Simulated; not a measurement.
# Ba3Zn2As4Ir, LDA: a self-consistent calculation at fixed positions

Program: an electronic-structure code (development build), plane waves with its own PAW datasets. The cell is a crystal's, with a point defect. It was generated, and needn't be a real material.

## Input

Lengths are in Å, energies in eV and positions fractional. Keys for the starting density, mixing and convergence are left out.

```yaml
crystal:
  lattice:
    - [-0.009628, 4.548324, 0.002417]
    - [8.55387, -2.292269, 8.9e-05]
    - [2.869717, -0.009651, -6.731099]
  atoms:
    - { symbol: Ba, position: [0.139212, 0.275457, 0.436031] }
    - { symbol: Ba, position: [0.889709, 0.729128, 0.573316] }
    - { symbol: Ba, position: [0.977392, 0.996013, 0.0207] }
    - { symbol: Zn, position: [0.340744, 0.656603, 0.95477] }
    - { symbol: Zn, position: [0.700259, 0.348551, 0.035692] }
    - { symbol: As, position: [0.221201, 0.406393, 0.852316] }
    - { symbol: As, position: [0.774326, 0.589714, 0.167574] }
    - { symbol: As, position: [0.490898, 0.983431, 0.671789] }
    - { symbol: As, position: [0.503259, 0.01381, 0.332173] }
    - { symbol: Ir, position: [0.234249, 0.66693, 0.261311] }
kpoints:
  mp_grid: { grid: [4, 3, 3], shift: [0.5, 0.0, 0.0] }
magnetization:
  spin_polarized: false
scf:
  occupations: { method: fermi_dirac }
  lower_state_search: "off"
hamiltonian:
  pseudopotentials: { kind: paw }
  xc: lda
basis:
  ecutwfc: 420
```

## Result

- Free energy: -54595.2254 eV per cell, -5459.5225 eV per atom (its zero depends on the PAW datasets)
- Energy extrapolated to zero smearing: -54595.1580 eV per cell
- Valence electrons: 131
- k-points at the start of the run: 18
- Spin: not polarised

Electrons near each atom are the smooth valence density's integral over a sphere (radii in Å: Ba 1.40, Zn 1.40, As 1.40, Ir 1.40). The spheres may overlap, only waves up to 11 Å⁻¹ are summed, and the values aren't ionic charges.

| Atom | Electrons |
|---|---|
| Ba 1 | 7.39 |
| Ba 2 | 7.40 |
| Ba 3 | 7.41 |
| Zn 4 | 11.49 |
| Zn 5 | 11.19 |
| As 6 | 14.05 |
| As 7 | 14.42 |
| As 8 | 14.11 |
| As 9 | 14.10 |
| Ir 10 | 16.16 |

Long-wave Fourier components of the smooth valence density, as its integral over the cell times exp(-iG·r), in electrons:

| h k l | d, Å | Re | Im |
|---|---|---|---|
| 0 1 0 | 7.865 | -10.3 | 14.0 |
| 0 0 1 | 6.731 | 15.6 | -15.9 |
| 0 1 1 | 6.534 | -15.2 | 5.80 |
| 1 -1 0 | 4.373 | -24.1 | 6.53 |
| 1 0 0 | 4.365 | -13.6 | -12.4 |
| 0 1 -1 | 4.342 | -37.8 | -7.92 |
| 0 2 1 | 4.184 | -25.0 | 6.65 |
| 0 2 0 | 3.932 | 14.9 | -9.21 |
| 1 -1 -1 | 3.867 | 22.1 | -7.40 |
| 1 0 1 | 3.857 | 13.1 | 0.14 |
| 0 1 2 | 3.656 | 6.82 | -15.2 |
| 1 -1 1 | 3.496 | -7.36 | 12.0 |
| 1 0 -1 | 3.495 | -5.31 | 4.26 |
| 1 -2 -1 | 3.446 | 12.2 | 6.46 |

This state isn't known to be the ground state.
